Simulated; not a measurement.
# Cm4O8, PBE: a self-consistent calculation at fixed positions

Program: an electronic-structure code (development build), plane waves with its own PAW datasets. The cell is strained, with displaced atoms. It was generated, and needn't be a real material.

## Input

Lengths are in Å, energies in eV and positions fractional. Keys for the starting density, mixing and convergence are left out.

```yaml
crystal:
  lattice:
    - [-5.3718, 0.000264, -0.005415]
    - [0.005415, -0.002391, 5.373756]
    - [2.688344, 5.36892, 2.687195]
  atoms:
    - { symbol: Cm, position: [0.998444, 0.99232, 0.007502] }
    - { symbol: Cm, position: [0.50474, 0.523685, 0.998985] }
    - { symbol: Cm, position: [0.761819, 0.725242, 0.508607] }
    - { symbol: Cm, position: [0.241235, 0.253396, 0.501662] }
    - { symbol: O, position: [0.888583, 0.13095, 0.251733] }
    - { symbol: O, position: [0.385262, 0.625664, 0.246573] }
    - { symbol: O, position: [0.620816, 0.847338, 0.759722] }
    - { symbol: O, position: [0.123341, 0.363747, 0.747578] }
    - { symbol: O, position: [0.613509, 0.372817, 0.737777] }
    - { symbol: O, position: [0.139673, 0.860371, 0.759091] }
    - { symbol: O, position: [0.874087, 0.6524, 0.246044] }
    - { symbol: O, position: [0.373375, 0.137682, 0.244559] }
kpoints:
  mp_grid: { grid: [4, 4, 4], shift: [0.0, 0.0, 0.5] }
magnetization:
  spin_polarized: false
scf:
  occupations: { method: fermi_dirac }
  lower_state_search: "off"
hamiltonian:
  pseudopotentials: { kind: paw }
  xc: pbe
basis:
  ecutwfc: 420
```

## Result

- Free energy: -69316.2507 eV per cell, -5776.3542 eV per atom (its zero depends on the PAW datasets)
- Energy extrapolated to zero smearing: -69315.4478 eV per cell
- Valence electrons: 120
- k-points at the start of the run: 32
- Spin: not polarised

Electrons near each atom are the smooth valence density's integral over a sphere (radii in Å: Cm 1.40, O 0.95). The spheres may overlap, only waves up to 11 Å⁻¹ are summed, and the values aren't ionic charges.

| Atom | Electrons |
|---|---|
| Cm 1 | 15.60 |
| Cm 2 | 15.70 |
| Cm 3 | 15.61 |
| Cm 4 | 15.60 |
| O 5 | 5.65 |
| O 6 | 5.68 |
| O 7 | 5.68 |
| O 8 | 5.67 |
| O 9 | 5.66 |
| O 10 | 5.68 |
| O 11 | 5.72 |
| O 12 | 5.60 |

Long-wave Fourier components of the smooth valence density, as the integral over the cell of the density times exp(-iG·r), in electrons:

| h k l | d, Å | Re | Im |
|---|---|---|---|
| 0 0 1 | 5.370 | 0.54 | 0.29 |
| 0 1 0 | 4.808 | -2.73 | 3.29 |
| 1 0 0 | 4.805 | 1.14 | -0.28 |
| 1 0 -1 | 4.804 | -1.71 | 1.62 |
| 0 1 1 | 4.804 | 2.14 | 1.92 |
| 1 -1 -1 | 3.803 | 0.10 | 4.03 |
| 1 1 0 | 3.795 | -0.03 | -3.52 |
| 1 -1 0 | 3.105 | 41.4 | -0.61 |
| 1 -1 -2 | 3.103 | 38.4 | 1.33 |
| 1 1 -1 | 3.100 | 37.7 | 0.89 |
| 1 1 1 | 3.099 | 40.0 | -1.09 |
| 0 1 -1 | 2.981 | 3.09 | 4.24 |
| 1 0 1 | 2.979 | -1.13 | -0.99 |
| 1 0 -2 | 2.979 | 0.70 | 1.47 |

This state isn't known to be the ground state. Spin polarisation was switched off, and a magnetic state may lie much lower.
